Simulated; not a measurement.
# Na2F10Sn2, r2SCAN: a self-consistent calculation at fixed positions

Program: an electronic-structure code (development build), plane waves with its own PAW datasets. The cell is a known structure type with other elements put in, then strained and with its atoms displaced. It was generated, and needn't be a real material.

## Input

Lengths are in Å, energies in eV and positions fractional. Keys for the starting density, mixing and convergence are left out.

```yaml
crystal:
  lattice:
    - [4.544267, 3.301767, -0.040992]
    - [4.549464, -3.308999, 0.017719]
    - [3.334395, 0.058861, -6.88012]
  atoms:
    - { symbol: Na, position: [0.007017, 0.995332, 0.991476] }
    - { symbol: Na, position: [0.977534, 0.029616, 0.48704] }
    - { symbol: F, position: [0.751161, 0.799805, 0.111541] }
    - { symbol: F, position: [0.231048, 0.232003, 0.379639] }
    - { symbol: F, position: [0.25039, 0.217917, 0.874677] }
    - { symbol: F, position: [0.810896, 0.739144, 0.620134] }
    - { symbol: Sn, position: [0.518736, 0.466677, 0.753634] }
    - { symbol: Sn, position: [0.468319, 0.544862, 0.231746] }
    - { symbol: F, position: [0.71609, 0.305978, 0.032491] }
    - { symbol: F, position: [0.710645, 0.308483, 0.454842] }
    - { symbol: F, position: [0.270382, 0.681239, 0.989628] }
    - { symbol: F, position: [0.303113, 0.716743, 0.513792] }
    - { symbol: F, position: [0.926827, 0.075115, 0.735239] }
    - { symbol: F, position: [0.068881, 0.957115, 0.235623] }
kpoints:
  mp_grid: { grid: [4, 4, 3], shift: [0.5, 0.0, 0.5] }
magnetization:
  spin_polarized: false
scf:
  occupations: { method: fermi_dirac }
  lower_state_search: "off"
hamiltonian:
  pseudopotentials: { kind: paw }
  xc: r2scan
total_charge: -1
basis:
  ecutwfc: 500
```

## Result

- Free energy: -23149.1715 eV per cell, -1653.5122 eV per atom (its zero depends on the PAW datasets)
- Energy extrapolated to zero smearing: -23149.1126 eV per cell
- Valence electrons: 117
- k-points at the start of the run: 24
- Spin: not polarised

Electrons near each atom are the smooth valence density's integral over a sphere (radii in Å: Na 1.40, F 0.96, Sn 1.40). The spheres may overlap, only waves up to 11 Å⁻¹ are summed, and the values aren't ionic charges.

| Atom | Electrons |
|---|---|
| Na 1 | 9.89 |
| Na 2 | 10.12 |
| F 3 | 6.69 |
| F 4 | 6.67 |
| F 5 | 6.71 |
| F 6 | 6.66 |
| Sn 7 | 11.78 |
| Sn 8 | 11.74 |
| F 9 | 6.70 |
| F 10 | 6.71 |
| F 11 | 6.71 |
| F 12 | 6.66 |
| F 13 | 6.72 |
| F 14 | 6.72 |

Long-wave Fourier components of the smooth valence density, as its integral over the cell times exp(-iG·r), in electrons:

| h k l | d, Å | Re | Im |
|---|---|---|---|
| 0 0 1 | 6.871 | 1.77 | -1.95 |
| 0 1 0 | 5.163 | 1.79 | -1.81 |
| 1 0 0 | 5.117 | 3.55 | -0.24 |
| 1 0 1 | 4.824 | -6.85 | -0.56 |
| 0 1 1 | 4.774 | 5.17 | 0.61 |
| 1 1 1 | 4.480 | -2.22 | 0.33 |
| 1 1 0 | 4.087 | 46.9 | -0.76 |
| 0 1 -1 | 3.688 | -4.97 | 3.08 |
| 1 0 -1 | 3.632 | 2.22 | -2.51 |
| 1 1 2 | 3.489 | 10.5 | -1.14 |
| 0 0 2 | 3.435 | 8.45 | -1.20 |
| 1 0 2 | 3.331 | 36.4 | 0.89 |
| 1 -1 0 | 3.305 | 40.0 | 1.54 |
| 0 1 2 | 3.286 | 36.6 | 3.05 |

This state isn't known to be the ground state.
